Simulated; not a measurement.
# Sr2Sn2H2Ga2, a composed functional: a self-consistent calculation at fixed positions

Program: an electronic-structure code (development build), plane waves with its own PAW datasets. The cell is strained, with displaced atoms. It was generated, and needn't be a real material.

## Input

Lengths are in Å, energies in eV and positions fractional. Keys for the starting density, mixing and convergence are left out.

```yaml
crystal:
  lattice:
    - [6.986353, 3.929083, 0.142914]
    - [-2.303792, 3.885795, 0.071404]
    - [0.041404, 0.119382, 5.131681]
  atoms:
    - { symbol: Sr, position: [0.995405, 0.997345, 0.969183] }
    - { symbol: Sr, position: [0.497128, 0.488585, 0.973917] }
    - { symbol: Sn, position: [0.159837, 0.490598, 0.433896] }
    - { symbol: Sn, position: [0.665565, 0.988182, 0.467552] }
    - { symbol: H, position: [0.328903, 0.984384, 0.972147] }
    - { symbol: H, position: [0.853643, 0.519913, 0.892437] }
    - { symbol: Ga, position: [0.329117, 0.94444, 0.621975] }
    - { symbol: Ga, position: [0.824474, 0.472647, 0.601902] }
kpoints:
  mp_grid: { grid: [3, 4, 4], shift: [0.5, 0.0, 0.5] }
magnetization:
  spin_polarized: false
scf:
  occupations: { method: fermi_dirac }
  lower_state_search: "off"
hamiltonian:
  pseudopotentials: { kind: paw }
  xc: { exchange: b88, correlation: none }
basis:
  ecutwfc: 420
```

## Result

- Free energy: -26490.5598 eV per cell, -3311.3200 eV per atom (its zero depends on the PAW datasets)
- Energy extrapolated to zero smearing: -26490.5544 eV per cell
- Valence electrons: 76
- k-points at the start of the run: 24
- Spin: not polarised

Electrons near each atom are the smooth valence density's integral over a sphere (radii in Å: Sr 1.40, Sn 1.40, H 0.66, Ga 1.40). The spheres may overlap, only waves up to 11 Å⁻¹ are summed, and the values aren't ionic charges.

| Atom | Electrons |
|---|---|
| Sr 1 | 8.02 |
| Sr 2 | 8.01 |
| Sn 3 | 12.33 |
| Sn 4 | 12.36 |
| H 5 | 0.66 |
| H 6 | 0.74 |
| Ga 7 | 12.04 |
| Ga 8 | 12.27 |

Long-wave Fourier components of the smooth valence density, as its integral over the cell times exp(-iG·r), in electrons:

| h k l | d, Å | Re | Im |
|---|---|---|---|
| 1 0 0 | 8.009 | 0.20 | 0.40 |
| 0 0 1 | 5.127 | -22.9 | 10.9 |
| 0 1 0 | 4.514 | -0.46 | 1.84 |
| 1 0 1 | 4.393 | -1.44 | -3.23 |
| 1 0 -1 | 4.247 | 1.04 | -0.41 |
| 2 0 0 | 4.005 | -9.73 | 1.17 |
| 1 -1 0 | 3.973 | -12.2 | 1.01 |
| 1 1 0 | 3.893 | -5.18 | -4.29 |
| 0 1 1 | 3.444 | -0.74 | 0.89 |
| 0 1 -1 | 3.335 | 2.08 | -3.52 |
| 2 0 1 | 3.214 | 9.45 | 1.53 |
| 1 1 1 | 3.172 | 37.9 | 2.03 |
| 1 -1 -1 | 3.156 | 11.9 | -0.90 |
| 1 -1 1 | 3.125 | 39.4 | -9.33 |

This state isn't known to be the ground state.
